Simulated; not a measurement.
# O6Sc2MoCu, a composed functional: a self-consistent calculation at fixed positions

Program: an electronic-structure code (development build), plane waves with its own PAW datasets. The cell is a known structure type with other elements put in, at an estimated volume. It was generated, and needn't be a real material.

## Input

Lengths are in Å, energies in eV and positions fractional. Keys for the starting density, mixing and convergence are left out.

```yaml
crystal:
  lattice:
    - [0.0, 3.74458481, 3.74458481]
    - [3.74458481, 0.0, 3.74458481]
    - [3.74458481, 3.74458481, 0.0]
  atoms:
    - { symbol: O, position: [0.736, 0.264, 0.264] }
    - { symbol: O, position: [0.264, 0.736, 0.264] }
    - { symbol: O, position: [0.264, 0.736, 0.736] }
    - { symbol: O, position: [0.736, 0.264, 0.736] }
    - { symbol: O, position: [0.264, 0.264, 0.736] }
    - { symbol: O, position: [0.736, 0.736, 0.264] }
    - { symbol: Sc, position: [0.25, 0.25, 0.25] }
    - { symbol: Sc, position: [0.75, 0.75, 0.75] }
    - { symbol: Mo, position: [0.5, 0.5, 0.5] }
    - { symbol: Cu, position: [0.0, 0.0, 0.0] }
kpoints:
  mp_grid: { grid: [4, 4, 4], shift: [0.0, 0.0, 0.0] }
magnetization:
  spin_polarized: false
scf:
  occupations: { method: fermi_dirac, width: 0.0966 }
  lower_state_search: "off"
hamiltonian:
  pseudopotentials: { kind: paw }
  xc: { exchange: pbe, correlation: lda }
basis:
  ecutwfc: 420
```

## Result

- Free energy: -19426.2803 eV per cell, -1942.6280 eV per atom (its zero depends on the PAW datasets)
- Energy extrapolated to zero smearing: -19426.1526 eV per cell
- Valence electrons: 91
- k-points at the start of the run: 8
- Spin: not polarised

Electrons near each atom are the smooth valence density's integral over a sphere (radii in Å: O 0.95, Sc 1.40, Mo 1.40, Cu 1.40). The spheres may overlap, only waves up to 11 Å⁻¹ are summed, and the values aren't ionic charges.

| Atom | Electrons |
|---|---|
| O 1 | 5.91 |
| O 2 | 5.91 |
| O 3 | 5.91 |
| O 4 | 5.91 |
| O 5 | 5.91 |
| O 6 | 5.91 |
| Sc 7 | 9.26 |
| Sc 8 | 9.26 |
| Mo 9 | 15.96 |
| Cu 10 | 19.54 |

Long-wave Fourier components of the smooth valence density, as its integral over the cell times exp(-iG·r), in electrons:

| h k l | d, Å | Re | Im |
|---|---|---|---|
| 0 1 0 | 4.324 | 3.67 | 0.00 |
| 1 0 0 | 4.324 | 3.67 | 0.00 |
| 0 0 1 | 4.324 | 3.67 | 0.00 |
| 1 1 1 | 4.324 | 3.67 | 0.00 |
| 0 1 1 | 3.745 | 20.6 | 0.00 |
| 1 0 1 | 3.745 | 20.6 | 0.00 |
| 1 1 0 | 3.745 | 20.6 | 0.00 |
| 1 1 2 | 2.648 | 23.6 | 0.00 |
| 1 2 1 | 2.648 | 23.6 | 0.00 |
| 1 -1 0 | 2.648 | 23.6 | 0.00 |
| 2 1 1 | 2.648 | 23.6 | 0.00 |
| 0 1 -1 | 2.648 | 23.6 | 0.00 |
| 1 0 -1 | 2.648 | 23.6 | 0.00 |
| 0 2 1 | 2.258 | 7.77 | 0.00 |

This state isn't known to be the ground state.
